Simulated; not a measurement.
# P8Rh4F, r2SCAN: a self-consistent calculation at fixed positions

Program: an electronic-structure code (development build), plane waves with its own PAW datasets. The cell is a crystal's, with a point defect. It was generated, and needn't be a real material.

## Input

Lengths are in Å, energies in eV and positions fractional. Keys for the starting density, mixing and convergence are left out.

```yaml
crystal:
  lattice:
    - [5.915386, -0.018088, 0.189251]
    - [-0.017935, 5.688483, -0.018417]
    - [-2.526685, -0.008504, 5.267937]
  atoms:
    - { symbol: P, position: [0.161225, 0.638098, 0.367773] }
    - { symbol: P, position: [0.831113, 0.134534, 0.114758] }
    - { symbol: P, position: [0.820467, 0.381577, 0.630396] }
    - { symbol: P, position: [0.157465, 0.864167, 0.857181] }
    - { symbol: P, position: [0.344304, 0.366338, 0.162083] }
    - { symbol: P, position: [0.655948, 0.877418, 0.332194] }
    - { symbol: P, position: [0.639761, 0.657099, 0.813842] }
    - { symbol: P, position: [0.353306, 0.13772, 0.672256] }
    - { symbol: Rh, position: [0.270256, 0.01525, 0.296096] }
    - { symbol: Rh, position: [0.717812, 0.519217, 0.216452] }
    - { symbol: Rh, position: [0.734841, 0.017097, 0.720062] }
    - { symbol: Rh, position: [0.283718, 0.49324, 0.779348] }
    - { symbol: F, position: [0.887274, 0.803401, 0.144806] }
kpoints:
  mp_grid: { grid: [4, 3, 4], shift: [0.0, 0.0, 0.0] }
magnetization:
  spin_polarized: false
scf:
  occupations: { method: gaussian, width: 0.0414 }
  lower_state_search: "off"
hamiltonian:
  pseudopotentials: { kind: paw }
  xc: r2scan
basis:
  ecutwfc: 500
```

## Result

- Free energy: -32543.5498 eV per cell, -2503.3500 eV per atom (its zero depends on the PAW datasets)
- Energy extrapolated to zero smearing: -32543.5473 eV per cell
- Valence electrons: 115
- k-points at the start of the run: 26
- Spin: not polarised

Electrons near each atom are the smooth valence density's integral over a sphere (radii in Å: P 1.39, Rh 1.40, F 0.96). The spheres may overlap, only waves up to 11 Å⁻¹ are summed, and the values aren't ionic charges.

| Atom | Electrons |
|---|---|
| P 1 | 5.00 |
| P 2 | 5.03 |
| P 3 | 4.75 |
| P 4 | 4.64 |
| P 5 | 5.02 |
| P 6 | 5.08 |
| P 7 | 5.14 |
| P 8 | 5.23 |
| Rh 9 | 16.98 |
| Rh 10 | 17.03 |
| Rh 11 | 17.16 |
| Rh 12 | 17.02 |
| F 13 | 6.98 |

Long-wave Fourier components of the smooth valence density, as its integral over the cell times exp(-iG·r), in electrons:

| h k l | d, Å | Re | Im |
|---|---|---|---|
| 0 1 0 | 5.688 | 2.42 | 4.56 |
| 1 0 0 | 5.415 | -5.73 | 4.38 |
| 0 0 1 | 5.346 | 2.59 | -3.86 |
| 1 0 -1 | 4.926 | -0.12 | 7.82 |
| 1 -1 0 | 3.938 | 8.98 | -2.93 |
| 0 1 -1 | 3.907 | -14.3 | 5.03 |
| 1 1 0 | 3.906 | -1.39 | 6.20 |
| 0 1 1 | 3.884 | -1.99 | 2.40 |
| 1 -1 -1 | 3.727 | 49.8 | 6.49 |
| 1 1 -1 | 3.720 | 39.1 | -1.11 |
| 1 0 1 | 3.212 | 4.95 | 0.14 |
| 2 0 -1 | 2.941 | 1.47 | 3.87 |
| 1 0 -2 | 2.907 | -14.8 | 2.34 |
| 0 2 0 | 2.844 | 34.6 | -2.38 |

This state isn't known to be the ground state.
